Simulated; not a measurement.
# Zn13Ni, r2SCAN: a self-consistent calculation at fixed positions

Program: an electronic-structure code (development build), plane waves with its own PAW datasets. The cell is a known structure type with other elements put in, at an estimated volume. It was generated, and needn't be a real material.

## Input

Lengths are in Å, energies in eV and positions fractional. Keys for the starting density, mixing and convergence are left out.

```yaml
crystal:
  lattice:
    - [3.677047, 3.780843, 4.012451]
    - [3.677047, -3.780843, 4.012451]
    - [2.999516, 0.0, -4.012451]
  atoms:
    - { symbol: Zn, position: [0.3755, 0.7805, 0.322] }
    - { symbol: Zn, position: [0.2195, 0.6245, 0.678] }
    - { symbol: Zn, position: [0.6245, 0.2195, 0.678] }
    - { symbol: Zn, position: [0.7805, 0.3755, 0.322] }
    - { symbol: Ni, position: [0.0, 0.0, 0.5] }
    - { symbol: Zn, position: [0.353, 0.0, 0.8] }
    - { symbol: Zn, position: [0.0, 0.647, 0.2] }
    - { symbol: Zn, position: [0.647, 0.0, 0.2] }
    - { symbol: Zn, position: [0.0, 0.353, 0.8] }
    - { symbol: Zn, position: [0.219, 0.219, 0.361] }
    - { symbol: Zn, position: [0.781, 0.781, 0.639] }
    - { symbol: Zn, position: [0.611, 0.611, 0.93] }
    - { symbol: Zn, position: [0.389, 0.389, 0.07] }
    - { symbol: Zn, position: [0.0, 0.0, 0.0] }
kpoints:
  mp_grid: { grid: [3, 3, 4], shift: [0.5, 0.5, 0.0] }
magnetization:
  spin_polarized: false
scf:
  occupations: { method: fermi_dirac }
  lower_state_search: "off"
hamiltonian:
  pseudopotentials: { kind: paw }
  xc: r2scan
basis:
  ecutwfc: 500
```

## Result

- Free energy: -49079.7840 eV per cell, -3505.6989 eV per atom (its zero depends on the PAW datasets)
- Energy extrapolated to zero smearing: -49079.7075 eV per cell
- Valence electrons: 174
- k-points at the start of the run: 14
- Spin: not polarised

Electrons near each atom are the smooth valence density's integral over a sphere (radii in Å: Zn 1.40, Ni 1.38). The spheres may overlap, only waves up to 11 Å⁻¹ are summed, and the values aren't ionic charges.

| Atom | Electrons |
|---|---|
| Zn 1 | 11.33 |
| Zn 2 | 11.33 |
| Zn 3 | 11.33 |
| Zn 4 | 11.33 |
| Ni 5 | 17.88 |
| Zn 6 | 11.42 |
| Zn 7 | 11.42 |
| Zn 8 | 11.42 |
| Zn 9 | 11.42 |
| Zn 10 | 11.34 |
| Zn 11 | 11.34 |
| Zn 12 | 11.46 |
| Zn 13 | 11.46 |
| Zn 14 | 11.46 |

Long-wave Fourier components of the smooth valence density, as its integral over the cell times exp(-iG·r), in electrons:

| h k l | d, Å | Re | Im |
|---|---|---|---|
| 0 1 0 | 6.174 | 12.5 | 0.00 |
| 1 0 0 | 6.174 | 12.5 | 0.00 |
| 1 1 0 | 5.348 | 9.19 | 0.00 |
| 0 0 1 | 4.922 | -5.65 | 0.00 |
| 0 1 -1 | 4.068 | -14.4 | 0.00 |
| 1 0 -1 | 4.068 | -14.4 | 0.00 |
| 1 1 -1 | 4.013 | -10.7 | 0.00 |
| 1 -1 0 | 3.781 | 8.25 | 0.00 |
| 0 1 1 | 3.662 | -14.6 | 0.00 |
| 1 0 1 | 3.662 | -14.6 | 0.00 |
| 1 1 1 | 3.326 | -4.61 | 0.00 |
| 1 2 0 | 3.225 | 5.59 | 0.00 |
| 2 1 0 | 3.225 | 5.59 | 0.00 |
| 0 2 0 | 3.087 | 6.28 | 0.00 |

This state isn't known to be the ground state.
